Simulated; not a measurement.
# OCH4, PBE: a self-consistent calculation at fixed positions

Program: an electronic-structure code (development build), plane waves with its own PAW datasets. The system is an isolated atom, molecule or cluster in a periodic box.

## Input

Lengths are in Å, energies in eV and positions fractional. Keys for the starting density, mixing and convergence are left out.

```yaml
crystal:
  lattice:
    - [11.316686, 0.0, 0.0]
    - [0.0, 12.039637, 0.0]
    - [0.0, 0.0, 11.591033]
  atoms:
    - { symbol: O, position: [0.418203618, 0.438691549, 0.470555813], spin: 0.5 }
    - { symbol: C, position: [0.496428438, 0.528804082, 0.499521929], spin: 0.5 }
    - { symbol: H, position: [0.449746531, 0.401432122, 0.408728722] }
    - { symbol: H, position: [0.486467395, 0.555224416, 0.591271278] }
    - { symbol: H, position: [0.475884459, 0.598567878, 0.444440052] }
    - { symbol: H, position: [0.581796382, 0.500415986, 0.48656036] }
kpoints:
  mp_grid: { grid: [1, 1, 1], shift: [0.0, 0.0, 0.0] }
magnetization:
  spin_polarized: true
scf:
  occupations: { method: fermi_dirac }
hamiltonian:
  pseudopotentials: { kind: paw }
  xc: pbe
basis:
  ecutwfc: 420
total_charge: 1
```

## Result

- Free energy: -872.7576 eV per cell, -145.4596 eV per atom (its zero depends on the PAW datasets)
- Energy extrapolated to zero smearing: -872.7571 eV per cell
- Valence electrons: 13
- k-points at the start of the run: 1
- Spin: collinear
- Total spin moment of the cell: about 1.0 μB

Electrons near each atom are the smooth valence density's integral over a sphere (radii in Å: O 0.95, C 1.06, H 0.66). The spheres may overlap, only waves up to 11 Å⁻¹ are summed, and the values aren't ionic charges. The spin moments are the program's own, from other spheres that don't overlap.

| Atom | Electrons | Spin moment, μB |
|---|---|---|
| O 1 | 5.75 | 0.22 |
| C 2 | 4.70 | 0.02 |
| H 3 | 1.16 | 0.00 |
| H 4 | 0.81 | 0.02 |
| H 5 | 0.81 | 0.08 |
| H 6 | 0.92 | 0.02 |

Long-wave Fourier components of the smooth valence density, as its integral over the cell times exp(-iG·r), in electrons:

| h k l | d, Å | Re | Im |
|---|---|---|---|
| 0 1 0 | 12.040 | -11.9 | -1.14 |
| 0 0 1 | 11.591 | -12.3 | -1.30 |
| 1 0 0 | 11.317 | -11.7 | -2.93 |
| 0 1 1 | 8.350 | 10.7 | 2.22 |
| 0 1 -1 | 8.350 | 11.8 | -0.03 |
| 1 1 0 | 8.246 | 9.66 | 3.42 |
| 1 -1 0 | 8.246 | 11.8 | 1.78 |
| 1 0 1 | 8.097 | 10.5 | 3.88 |
| 1 0 -1 | 8.097 | 11.7 | 1.67 |
| 1 1 1 | 6.719 | -8.14 | -3.98 |
| 1 1 -1 | 6.719 | -10.1 | -2.54 |
| 1 -1 1 | 6.719 | -11.2 | -2.86 |
| 1 -1 -1 | 6.719 | -11.2 | -0.47 |
| 0 2 0 | 6.020 | 9.00 | 1.96 |

This state isn't known to be the ground state.
